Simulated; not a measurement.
# Ni2Na4O4, a composed functional: a self-consistent calculation at fixed positions

Program: an electronic-structure code (development build), plane waves with its own PAW datasets. The cell is a crystal's, with a point defect. It was generated, and needn't be a real material.

## Input

Lengths are in Å, energies in eV and positions fractional. Keys for the starting density, mixing and convergence are left out.

```yaml
crystal:
  lattice:
    - [2.842866, -0.006456, -0.007239]
    - [1.43304, -5.085319, -0.013312]
    - [0.021254, -0.01583, -8.435128]
  atoms:
    - { symbol: Ni, position: [0.107965, 0.753661, 0.004108] }
    - { symbol: Na, position: [0.87701, 0.250458, 0.495738] }
    - { symbol: Na, position: [0.402832, 0.211591, 0.16287] }
    - { symbol: Ni, position: [0.600812, 0.798328, 0.649444] }
    - { symbol: Na, position: [0.152478, 0.701395, 0.335808] }
    - { symbol: Na, position: [0.863299, 0.298926, 0.828344] }
    - { symbol: O, position: [0.469247, 0.038409, 0.408087] }
    - { symbol: O, position: [0.528477, 0.966097, 0.910825] }
    - { symbol: O, position: [0.289021, 0.439925, 0.591757] }
    - { symbol: O, position: [0.694558, 0.562822, 0.089346] }
kpoints:
  mp_grid: { grid: [7, 4, 2], shift: [0.0, 0.5, 0.0] }
magnetization:
  spin_polarized: false
scf:
  occupations: { method: fermi_dirac }
  lower_state_search: "off"
hamiltonian:
  pseudopotentials: { kind: paw }
  xc: { exchange: r2scan, correlation: pbe }
basis:
  ecutwfc: 500
```

## Result

- Free energy: -19915.5642 eV per cell, -1991.5564 eV per atom (its zero depends on the PAW datasets)
- Energy extrapolated to zero smearing: -19915.4480 eV per cell
- Valence electrons: 96
- k-points at the start of the run: 28
- Spin: not polarised

Electrons near each atom are the smooth valence density's integral over a sphere (radii in Å: Ni 1.38, Na 1.40, O 0.95). The spheres may overlap, only waves up to 11 Å⁻¹ are summed, and the values aren't ionic charges.

| Atom | Electrons |
|---|---|
| Ni 1 | 18.33 |
| Na 2 | 9.85 |
| Na 3 | 8.45 |
| Ni 4 | 16.95 |
| Na 5 | 8.42 |
| Na 6 | 8.40 |
| O 7 | 5.64 |
| O 8 | 5.65 |
| O 9 | 5.59 |
| O 10 | 5.72 |

Long-wave Fourier components of the smooth valence density, as its integral over the cell times exp(-iG·r), in electrons:

| h k l | d, Å | Re | Im |
|---|---|---|---|
| 0 0 1 | 8.435 | 2.57 | 6.17 |
| 0 1 0 | 5.082 | 2.93 | 15.8 |
| 0 1 1 | 4.360 | -5.88 | 10.6 |
| 0 1 -1 | 4.346 | 3.17 | 7.05 |
| 0 0 2 | 4.218 | 16.1 | -8.82 |
| 0 1 2 | 3.252 | 8.38 | 14.1 |
| 0 1 -2 | 3.240 | -7.21 | -1.05 |
| 0 0 3 | 2.812 | 12.9 | 1.16 |
| 1 1 0 | 2.741 | -4.41 | 1.56 |
| 1 0 0 | 2.735 | -3.95 | -0.28 |
| 1 1 1 | 2.611 | 21.7 | 3.51 |
| 1 0 1 | 2.604 | -5.98 | -9.20 |
| 1 1 -1 | 2.602 | -7.25 | 13.4 |
| 1 0 -1 | 2.598 | 22.7 | -2.47 |

This state isn't known to be the ground state.
